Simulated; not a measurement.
# BO2, CAM-B3LYP: a self-consistent calculation at fixed positions

Program: an electronic-structure code (development build), plane waves with its own PAW datasets. The system is an isolated atom, molecule or cluster in a periodic box.

## Input

Lengths are in Å, energies in eV and positions fractional. Keys for the starting density, mixing and convergence are left out.

```yaml
crystal:
  lattice:
    - [11.78999, 0.0, 0.0]
    - [0.0, 11.65537, 0.0]
    - [0.0, 0.0, 12.540325]
  atoms:
    - { symbol: B, position: [0.493685536, 0.500732524, 0.503197755] }
    - { symbol: O, position: [0.449771931, 0.454966804, 0.422860378] }
    - { symbol: O, position: [0.550228069, 0.545033196, 0.577139622] }
kpoints:
  mp_grid: { grid: [1, 1, 1], shift: [0, 0, 0] }
magnetization:
  spin_polarized: false
scf:
  occupations: { method: fermi_dirac, width: 0.0808 }
hamiltonian:
  pseudopotentials: { kind: paw }
  xc: cam_b3lyp
total_charge: -1
basis:
  ecutwfc: 420
```

## Result

- Free energy: -1297.8135 eV per cell, -432.6045 eV per atom (its zero depends on the PAW datasets)
- Valence electrons: 16
- k-points at the start of the run: 1
- Spin: not polarised

Electrons near each atom are the smooth valence density's integral over a sphere (radii in Å: B 1.15, O 0.95). The spheres may overlap, only waves up to 11 Å⁻¹ are summed, and the values aren't ionic charges.

| Atom | Electrons |
|---|---|
| B 1 | 5.38 |
| O 2 | 5.87 |
| O 3 | 5.87 |

Long-wave Fourier components of the smooth valence density, as its integral over the cell times exp(-iG·r), in electrons:

| h k l | d, Å | Re | Im |
|---|---|---|---|
| 0 0 1 | 12.540 | -14.0 | 0.05 |
| 1 0 0 | 11.790 | -14.8 | -0.10 |
| 0 1 0 | 11.655 | -14.9 | 0.01 |
| 1 0 1 | 8.590 | 11.1 | 0.04 |
| 1 0 -1 | 8.590 | 14.9 | 0.14 |
| 0 1 1 | 8.537 | 11.4 | -0.05 |
| 0 1 -1 | 8.537 | 14.8 | 0.04 |
| 1 1 0 | 8.289 | 12.7 | 0.08 |
| 1 -1 0 | 8.289 | 15.0 | 0.10 |
| 1 1 1 | 6.915 | -7.85 | -0.03 |
| 1 1 -1 | 6.915 | -14.5 | -0.12 |
| 1 -1 1 | 6.915 | -12.9 | -0.05 |
| 1 -1 -1 | 6.915 | -13.3 | -0.14 |
| 0 0 2 | 6.270 | 8.90 | -0.08 |

This state isn't known to be the ground state.
